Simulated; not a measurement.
# La4Pd12, r2SCAN: a self-consistent calculation at fixed positions

Program: an electronic-structure code (development build), plane waves with its own PAW datasets. The cell is a slab in vacuum. It was generated, and needn't be a real material.

## Input

Lengths are in Å, energies in eV and positions fractional. Keys for the starting density, mixing and convergence are left out.

```yaml
crystal:
  lattice:
    - [10.326408, 0.0, 0.0]
    - [0.0256, -6.210709, 0.0]
    - [0.0, 0.0, 19.392912]
  atoms:
    - { symbol: La, position: [0.252862, 0.459753, 0.063234] }
    - { symbol: La, position: [0.757345, 0.950446, 0.16173] }
    - { symbol: La, position: [0.001158, 0.497912, 0.239598] }
    - { symbol: La, position: [0.49299, 0.485144, 0.241986] }
    - { symbol: Pd, position: [0.039818, 0.702491, 0.111785], spin: 1.0 }
    - { symbol: Pd, position: [0.4775, 0.214171, 0.116925], spin: -1.0 }
    - { symbol: Pd, position: [0.006914, 0.982185, 0.259526], spin: 1.0 }
    - { symbol: Pd, position: [0.492964, 0.767473, 0.106182], spin: 1.0 }
    - { symbol: Pd, position: [0.988736, 0.167028, 0.128693], spin: -1.0 }
    - { symbol: Pd, position: [0.495268, 0.920682, 0.25149], spin: 1.0 }
    - { symbol: Pd, position: [0.236535, 0.219995, 0.202068], spin: 1.0 }
    - { symbol: Pd, position: [0.781178, 0.693551, 0.02647], spin: -1.0 }
    - { symbol: Pd, position: [0.279767, 0.966714, 0.065598], spin: -1.0 }
    - { symbol: Pd, position: [0.745613, 0.203499, 0.033005], spin: 1.0 }
    - { symbol: Pd, position: [0.248155, 0.698943, 0.210044], spin: -1.0 }
    - { symbol: Pd, position: [0.745963, 0.428796, 0.169289], spin: 1.0 }
kpoints:
  mp_grid: { grid: [2, 3, 1], shift: [0.0, 0.0, 0.0] }
magnetization:
  spin_polarized: true
scf:
  occupations: { method: gaussian, width: 0.0697 }
hamiltonian:
  pseudopotentials: { kind: paw }
  xc: r2scan
basis:
  ecutwfc: 500
```

## Result

- Free energy: -108885.3414 eV per cell, -6805.3338 eV per atom (its zero depends on the PAW datasets)
- Energy extrapolated to zero smearing: -108885.3310 eV per cell
- Valence electrons: 260
- k-points at the start of the run: 4
- Spin: collinear, with every site's spin moment under 0.01 μB

Electrons near each atom are the smooth valence density's integral over a sphere (radii in Å: La 1.40, Pd 1.40). The spheres may overlap, only waves up to 11 Å⁻¹ are summed, and the values aren't ionic charges.

| Atom | Electrons |
|---|---|
| La 1 | 8.16 |
| La 2 | 8.19 |
| La 3 | 8.22 |
| La 4 | 8.22 |
| Pd 5 | 17.19 |
| Pd 6 | 17.17 |
| Pd 7 | 17.16 |
| Pd 8 | 17.15 |
| Pd 9 | 17.17 |
| Pd 10 | 17.18 |
| Pd 11 | 17.13 |
| Pd 12 | 16.98 |
| Pd 13 | 17.16 |
| Pd 14 | 17.01 |
| Pd 15 | 17.18 |
| Pd 16 | 17.19 |

Long-wave Fourier components of the smooth valence density, as its integral over the cell times exp(-iG·r), in electrons:

| h k l | d, Å | Re | Im |
|---|---|---|---|
| 0 0 1 | 19.393 | 138 | -181 |
| 1 0 0 | 10.326 | 0.77 | -7.92 |
| 0 0 2 | 9.697 | -38.1 | -142 |
| 1 0 1 | 9.115 | -21.8 | 6.77 |
| 1 0 -1 | 9.115 | 17.7 | 10.3 |
| 1 0 2 | 7.069 | -11.9 | 31.6 |
| 1 0 -2 | 7.069 | 3.11 | 27.4 |
| 0 0 3 | 6.464 | -49.8 | -22.3 |
| 0 1 0 | 6.211 | 21.0 | 6.50 |
| 0 1 1 | 5.915 | 10.2 | -14.5 |
| 0 1 -1 | 5.915 | 3.32 | 16.2 |
| 1 0 3 | 5.479 | 10.7 | 26.6 |
| 1 0 -3 | 5.479 | -14.0 | 15.1 |
| 1 1 0 | 5.332 | 6.27 | -15.9 |

This state isn't known to be the ground state.
